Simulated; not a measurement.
# B4Li4N4, a composed functional: a self-consistent calculation at fixed positions

Program: an electronic-structure code (development build), plane waves with its own PAW datasets. The cell is a known structure type with other elements put in, at an estimated volume. It was generated, and needn't be a real material.

## Input

Lengths are in Å, energies in eV and positions fractional. Keys for the starting density, mixing and convergence are left out.

```yaml
crystal:
  lattice:
    - [6.386443, 0.0, 0.0]
    - [0.0, 3.12864, 0.0]
    - [0.0, 0.0, 4.473383]
  atoms:
    - { symbol: B, position: [0.1442, 0.25, 0.0203] }
    - { symbol: B, position: [0.3558, 0.75, 0.5203] }
    - { symbol: B, position: [0.6442, 0.25, 0.4797] }
    - { symbol: B, position: [0.8558, 0.75, 0.9797] }
    - { symbol: Li, position: [0.0948, 0.25, 0.5281] }
    - { symbol: Li, position: [0.4052, 0.75, 0.0281] }
    - { symbol: Li, position: [0.5948, 0.25, 0.9719] }
    - { symbol: Li, position: [0.9052, 0.75, 0.4719] }
    - { symbol: "N", position: [0.3792, 0.25, 0.269] }
    - { symbol: "N", position: [0.1208, 0.75, 0.769] }
    - { symbol: "N", position: [0.8792, 0.25, 0.231] }
    - { symbol: "N", position: [0.6208, 0.75, 0.731] }
kpoints:
  mp_grid: { grid: [3, 6, 4], shift: [0.0, 0.0, 0.5] }
magnetization:
  spin_polarized: false
scf:
  occupations: { method: gaussian, width: 0.2093 }
  lower_state_search: "off"
hamiltonian:
  pseudopotentials: { kind: paw }
  xc: { exchange: r2scan, correlation: pbesol }
basis:
  ecutwfc: 500
```

## Result

- Free energy: -2984.6246 eV per cell, -248.7187 eV per atom (its zero depends on the PAW datasets)
- Energy extrapolated to zero smearing: -2984.5698 eV per cell
- Valence electrons: 44
- k-points at the start of the run: 16
- Spin: not polarised

Electrons near each atom are the smooth valence density's integral over a sphere (radii in Å: B 1.15, Li 1.40, N 1.02). The spheres may overlap, only waves up to 11 Å⁻¹ are summed, and the values aren't ionic charges.

| Atom | Electrons |
|---|---|
| B 1 | 2.63 |
| B 2 | 2.63 |
| B 3 | 2.63 |
| B 4 | 2.63 |
| Li 5 | 4.43 |
| Li 6 | 4.43 |
| Li 7 | 4.43 |
| Li 8 | 4.43 |
| N 9 | 4.91 |
| N 10 | 4.91 |
| N 11 | 4.91 |
| N 12 | 4.91 |

Long-wave Fourier components of the smooth valence density, as its integral over the cell times exp(-iG·r), in electrons:

| h k l | d, Å | Re | Im |
|---|---|---|---|
| 1 0 1 | 3.664 | -1.64 | 0.00 |
| 1 0 -1 | 3.664 | -1.64 | 0.00 |
| 2 0 0 | 3.193 | 2.32 | 0.00 |
| 2 0 1 | 2.599 | 12.3 | 0.00 |
| 2 0 -1 | 2.599 | -12.3 | 0.00 |
| 0 1 1 | 2.564 | -11.2 | 0.00 |
| 0 1 -1 | 2.564 | 11.2 | 0.00 |
| 1 1 1 | 2.379 | 2.19 | 0.00 |
| 1 1 -1 | 2.379 | 2.19 | 0.00 |
| 1 -1 1 | 2.379 | -2.19 | 0.00 |
| 1 -1 -1 | 2.379 | -2.19 | 0.00 |
| 0 0 2 | 2.237 | -1.34 | 0.00 |
| 2 1 0 | 2.235 | 1.41 | 0.00 |
| 2 -1 0 | 2.235 | -1.41 | 0.00 |

This state isn't known to be the ground state.
